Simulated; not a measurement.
# Cu4Cl4O2, PBE +U: a self-consistent calculation at fixed positions

Program: an electronic-structure code (development build), plane waves with its own PAW datasets. The cell matches entry 1548340 of the Crystallography Open Database, at 1.036 times its volume per atom.

## Input

Lengths are in Å, energies in eV and positions fractional. Keys for the starting density, mixing and convergence are left out.

```yaml
crystal:
  lattice:
    - [-3.767598, 4.855834, 0.0]
    - [3.767598, 0.0, 4.901312]
    - [3.767598, 4.855834, 0.0]
  atoms:
    - { symbol: Cu, position: [0.5, 0.0, 0.5] }
    - { symbol: Cu, position: [0.5, 0.0, 0.0] }
    - { symbol: Cu, position: [0.0, 0.5, 0.5] }
    - { symbol: Cu, position: [0.5, 0.5, 0.5] }
    - { symbol: Cl, position: [0.32412, 0.64824, 0.92588] }
    - { symbol: Cl, position: [0.92588, 0.85176, 0.32412] }
    - { symbol: Cl, position: [0.67588, 0.35176, 0.07412] }
    - { symbol: Cl, position: [0.07412, 0.14824, 0.67588] }
    - { symbol: O, position: [0.625, 0.25, 0.625] }
    - { symbol: O, position: [0.375, 0.75, 0.375] }
kpoints:
  mp_grid: { grid: [4, 4, 4], shift: [0.5, 0.0, 0.5] }
magnetization:
  spin_polarized: false
scf:
  occupations: { method: fermi_dirac }
  lower_state_search: "off"
hamiltonian:
  pseudopotentials: { kind: paw }
  xc: pbe
  hubbard:
    projectors: all-electron-ortho-atomic
    sites: [{ species: Cu, l: d, u: 4.31, j: 0.84 }]
basis:
  ecutwfc: 420
```

## Result

- Free energy: -31950.8213 eV per cell, -3195.0821 eV per atom (its zero depends on the PAW datasets)
- Energy extrapolated to zero smearing: -31950.7035 eV per cell
- Valence electrons: 116
- k-points at the start of the run: 15
- Spin: not polarised

Electrons near each atom are the smooth valence density's integral over a sphere (radii in Å: Cu 1.40, Cl 1.28, O 0.95). The spheres may overlap, only waves up to 11 Å⁻¹ are summed, and the values aren't ionic charges.

| Atom | Electrons |
|---|---|
| Cu 1 | 18.72 |
| Cu 2 | 18.72 |
| Cu 3 | 18.72 |
| Cu 4 | 18.72 |
| Cl 5 | 6.19 |
| Cl 6 | 6.19 |
| Cl 7 | 6.19 |
| Cl 8 | 6.19 |
| O 9 | 5.60 |
| O 10 | 5.60 |

Eigenvalues of the Hubbard occupation matrices (for one spin):

- Cu 1 3d: 0.81 0.98 0.99 1.00 1.00
- Cu 2 3d: 0.81 0.98 0.99 1.00 1.00
- Cu 3 3d: 0.81 0.98 0.99 1.00 1.00
- Cu 4 3d: 0.81 0.98 0.99 1.00 1.00

Long-wave Fourier components of the smooth valence density, as the integral over the cell of the density times exp(-iG·r), in electrons:

| h k l | d, Å | Re | Im |
|---|---|---|---|
| 0 0 1 | 5.088 | -36.8 | 0.00 |
| 0 1 1 | 5.088 | 36.8 | 0.00 |
| 1 0 0 | 5.088 | -36.8 | 0.00 |
| 1 -1 0 | 5.088 | -36.8 | 0.00 |
| 1 -1 1 | 3.450 | -3.81 | 0.00 |
| 1 1 1 | 3.450 | 3.81 | 0.00 |
| 1 0 -1 | 2.987 | -2.34 | 0.00 |
| 1 -2 -1 | 2.987 | 2.34 | 0.00 |
| 0 1 2 | 2.977 | -22.5 | 0.00 |
| 2 -1 0 | 2.977 | 22.5 | 0.00 |
| 0 1 -1 | 2.865 | 14.9 | 0.00 |
| 0 2 1 | 2.865 | -14.9 | 0.00 |
| 1 1 0 | 2.865 | -14.9 | 0.00 |
| 1 -2 0 | 2.865 | -14.9 | 0.00 |

This state isn't known to be the ground state.
